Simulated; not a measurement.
# BiF3, a composed functional: a self-consistent calculation at fixed positions

Program: an electronic-structure code (development build), plane waves with its own PAW datasets. The cell is strained, with displaced atoms. It was generated, and needn't be a real material.

## Input

Lengths are in Å, energies in eV and positions fractional. Keys for the starting density, mixing and convergence are left out.

```yaml
crystal:
  lattice:
    - [0.125588, 2.986122, 2.906458]
    - [2.812422, 0.04355, 2.988496]
    - [2.840093, 3.095832, 0.015878]
  atoms:
    - { symbol: Bi, position: [0.881671, 0.108653, 0.987355] }
    - { symbol: F, position: [0.416492, 0.542924, 0.519659] }
    - { symbol: F, position: [0.224371, 0.254037, 0.315277] }
    - { symbol: F, position: [0.796708, 0.733779, 0.687047] }
kpoints:
  mp_grid: { grid: [6, 5, 5], shift: [0.0, 0.0, 0.0] }
magnetization:
  spin_polarized: false
scf:
  occupations: { method: fermi_dirac }
  lower_state_search: "off"
hamiltonian:
  pseudopotentials: { kind: paw }
  xc: { exchange: { slater: 0.1, rpw86: 0.9 }, correlation: pbe }
basis:
  ecutwfc: 420
```

## Result

- Free energy: -14868.6046 eV per cell, -3717.1511 eV per atom (its zero depends on the PAW datasets)
- Energy extrapolated to zero smearing: -14868.6046 eV per cell
- Valence electrons: 36
- k-points at the start of the run: 76
- Spin: not polarised

Electrons near each atom are the smooth valence density's integral over a sphere (radii in Å: Bi 1.40, F 0.96). The spheres may overlap, only waves up to 11 Å⁻¹ are summed, and the values aren't ionic charges.

| Atom | Electrons |
|---|---|
| Bi 1 | 12.46 |
| F 2 | 6.68 |
| F 3 | 6.74 |
| F 4 | 6.73 |

Long-wave Fourier components of the smooth valence density, as its integral over the cell times exp(-iG·r), in electrons:

| h k l | d, Å | Re | Im |
|---|---|---|---|
| 1 1 1 | 3.425 | 5.62 | 0.36 |
| 0 0 1 | 3.392 | -1.71 | 1.44 |
| 0 1 0 | 3.352 | 0.35 | -3.85 |
| 1 0 0 | 3.227 | 3.70 | 2.58 |
| 1 0 1 | 3.015 | -0.31 | 8.63 |
| 1 1 0 | 2.938 | 2.19 | 2.11 |
| 0 1 1 | 2.759 | 1.42 | -6.30 |
| 0 1 -1 | 2.129 | 15.9 | -3.67 |
| 1 1 2 | 2.092 | 15.7 | 0.80 |
| 2 1 1 | 2.080 | 14.7 | 5.42 |
| 1 2 1 | 2.048 | 15.9 | -2.94 |
| 1 -1 0 | 1.983 | 11.0 | 6.38 |
| 1 0 -1 | 1.977 | 13.0 | 4.71 |
| 1 0 2 | 1.833 | 2.85 | 1.69 |

This state isn't known to be the ground state.
